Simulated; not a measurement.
# Bi2CdYbO4, r2SCAN +U: a self-consistent calculation at fixed positions

Program: an electronic-structure code (development build), plane waves with its own PAW datasets. The cell is a known structure type with other elements put in, at an estimated volume. It was generated, and needn't be a real material.

## Input

Lengths are in Å, energies in eV and positions fractional. Keys for the starting density, mixing and convergence are left out.

```yaml
crystal:
  lattice:
    - [3.73877774, 0.0, 0.0]
    - [0.0, 3.73877774, 0.0]
    - [0.0, 0.0, 9.15286963]
  atoms:
    - { symbol: Bi, position: [0.5, 0.5, 0.7409], spin: 0.6 }
    - { symbol: Bi, position: [0.5, 0.5, 0.2591], spin: 0.6 }
    - { symbol: Cd, position: [0.0, 0.0, 0.5], spin: 0.6 }
    - { symbol: Yb, position: [0.0, 0.0, 0.0], spin: 1.0 }
    - { symbol: O, position: [0.5, 0.0, 0.857], spin: 0.6 }
    - { symbol: O, position: [0.0, 0.5, 0.857], spin: 0.6 }
    - { symbol: O, position: [0.5, 0.0, 0.143], spin: 0.6 }
    - { symbol: O, position: [0.0, 0.5, 0.143], spin: 0.6 }
kpoints:
  mp_grid: { grid: [5, 5, 2], shift: [0.0, 0.0, 0.5] }
magnetization:
  spin_polarized: true
scf:
  occupations: { method: fermi_dirac }
  lower_state_search: "off"
hamiltonian:
  pseudopotentials: { kind: paw }
  xc: r2scan
  hubbard:
    projectors: all-electron-ortho-atomic
    sites: [{ species: Yb, l: f, u_eff: 6.36 }]
basis:
  ecutwfc: 500
```

## Result

- Free energy: -49172.1342 eV per cell, -6146.5168 eV per atom (its zero depends on the PAW datasets)
- Valence electrons: 98
- Spin: collinear
- Total spin moment of the cell: about -0.9 μB

Electrons near each atom are the smooth valence density's integral over a sphere (radii in Å: Bi 1.40, Cd 1.40, Yb 1.40, O 0.95). The spheres may overlap, only waves up to 11 Å⁻¹ are summed, and the values aren't ionic charges. The spin moments are the program's own, from other spheres that don't overlap.

| Atom | Electrons | Spin moment, μB |
|---|---|---|
| Bi 1 | 12.94 | 0.00 |
| Bi 2 | 12.94 | 0.00 |
| Cd 3 | 18.70 | 0.02 |
| Yb 4 | 22.16 | -0.97 |
| O 5 | 5.82 | 0.00 |
| O 6 | 5.82 | 0.00 |
| O 7 | 5.82 | 0.00 |
| O 8 | 5.82 | 0.00 |

Eigenvalues of the Hubbard occupation matrices (spin up; spin down):

- Yb 4 4f: 0.04 1.00 1.00 1.00 1.00 1.00 1.00; 1.00 1.00 1.00 1.00 1.00 1.00 1.00

Long-wave Fourier components of the smooth valence density, as its integral over the cell times exp(-iG·r), in electrons:

| h k l | d, Å | Re | Im |
|---|---|---|---|
| 0 0 1 | 9.153 | 16.7 | 0.00 |
| 0 0 2 | 4.576 | 9.89 | 0.00 |
| 0 1 0 | 3.739 | 14.5 | 0.00 |
| 1 0 0 | 3.739 | 14.5 | 0.00 |
| 0 1 1 | 3.461 | 4.13 | 0.00 |
| 0 1 -1 | 3.461 | 4.13 | 0.00 |
| 1 0 1 | 3.461 | 4.13 | 0.00 |
| 1 0 -1 | 3.461 | 4.13 | 0.00 |
| 0 0 3 | 3.051 | -10.8 | 0.00 |
| 0 1 2 | 2.895 | 44.1 | 0.00 |
| 0 1 -2 | 2.895 | 44.1 | 0.00 |
| 1 0 2 | 2.895 | 44.1 | 0.00 |
| 1 0 -2 | 2.895 | 44.1 | 0.00 |
| 1 1 0 | 2.644 | 24.2 | 0.00 |

This state isn't known to be the ground state.
